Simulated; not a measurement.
# O6Ba2MoMn, r2SCAN +U: a self-consistent calculation at fixed positions

Program: an electronic-structure code (development build), plane waves with its own PAW datasets. The cell is strained, with displaced atoms. It was generated, and needn't be a real material.

## Input

Lengths are in Å, energies in eV and positions fractional. Keys for the starting density, mixing and convergence are left out.

```yaml
crystal:
  lattice:
    - [-0.065236, 4.3185, 4.078471]
    - [4.30394, -0.197587, 4.210822]
    - [4.042229, 4.18914, 0.064124]
  atoms:
    - { symbol: O, position: [0.739816, 0.265467, 0.253843], spin: 0.0 }
    - { symbol: O, position: [0.257377, 0.737957, 0.261639], spin: 0.0 }
    - { symbol: O, position: [0.275406, 0.73531, 0.733222], spin: 0.0 }
    - { symbol: O, position: [0.744635, 0.262194, 0.739377], spin: 0.0 }
    - { symbol: O, position: [0.25531, 0.249521, 0.748102], spin: 0.0 }
    - { symbol: O, position: [0.754767, 0.72221, 0.262827], spin: 0.0 }
    - { symbol: Ba, position: [0.251686, 0.257685, 0.235658], spin: 0.0 }
    - { symbol: Ba, position: [0.743415, 0.729948, 0.774803], spin: 0.0 }
    - { symbol: Mo, position: [0.502393, 0.505912, 0.500836], spin: 2.0 }
    - { symbol: Mn, position: [0.005398, 0.012757, 0.979229], spin: -4.5 }
kpoints:
  mp_grid: { grid: [4, 4, 4], shift: [0.5, 0.0, 0.0] }
magnetization:
  spin_polarized: true
scf:
  occupations: { method: fermi_dirac, width: 0.0343 }
  lower_state_search: "off"
hamiltonian:
  pseudopotentials: { kind: paw }
  xc: r2scan
  hubbard:
    projectors: all-electron-ortho-atomic
    sites: [{ species: Mn, l: d, u_eff: 6.44 }]
basis:
  ecutwfc: 500
```

## Result

- Free energy: -24220.8079 eV per cell, -2422.0808 eV per atom (its zero depends on the PAW datasets)
- Energy extrapolated to zero smearing: -24220.8079 eV per cell
- Valence electrons: 85
- k-points at the start of the run: 32
- Spin: collinear
- Total spin moment of the cell: about -5.0 μB

Electrons near each atom are the smooth valence density's integral over a sphere (radii in Å: O 0.95, Ba 1.40, Mo 1.40, Mn 1.40). The spheres may overlap, only waves up to 11 Å⁻¹ are summed, and the values aren't ionic charges. The spin moments are the program's own, from other spheres that don't overlap.

| Atom | Electrons | Spin moment, μB |
|---|---|---|
| O 1 | 5.66 | -0.01 |
| O 2 | 5.63 | -0.01 |
| O 3 | 5.69 | -0.01 |
| O 4 | 5.66 | -0.01 |
| O 5 | 5.69 | 0.00 |
| O 6 | 5.70 | -0.01 |
| Ba 7 | 7.34 | 0.00 |
| Ba 8 | 7.34 | 0.00 |
| Mo 9 | 12.89 | -0.06 |
| Mn 10 | 14.09 | -4.13 |

Eigenvalues of the Hubbard occupation matrices (spin up; spin down):

- Mn 10 3d: 0.02 0.02 0.03 0.06 0.07; 0.98 0.99 0.99 0.99 1.00

Long-wave Fourier components of the smooth valence density, as its integral over the cell times exp(-iG·r), in electrons:

| h k l | d, Å | Re | Im |
|---|---|---|---|
| 0 1 0 | 5.098 | -2.05 | -0.83 |
| 1 0 0 | 4.884 | 0.03 | -0.22 |
| 1 1 1 | 4.801 | 0.64 | 0.70 |
| 0 0 1 | 4.697 | 1.55 | 1.61 |
| 1 0 1 | 4.343 | 21.4 | 0.48 |
| 0 1 1 | 4.193 | 21.5 | 0.27 |
| 1 1 0 | 4.109 | 21.3 | -3.64 |
| 1 -1 0 | 3.138 | 16.4 | -0.16 |
| 1 2 1 | 3.005 | 15.6 | -1.96 |
| 0 1 -1 | 3.005 | 15.3 | -3.46 |
| 2 1 1 | 2.965 | 15.2 | -0.77 |
| 1 1 2 | 2.908 | 14.8 | 0.70 |
| 1 0 -1 | 2.869 | 14.6 | -0.71 |
| 1 -1 1 | 2.676 | 3.20 | 1.68 |

This state isn't known to be the ground state.
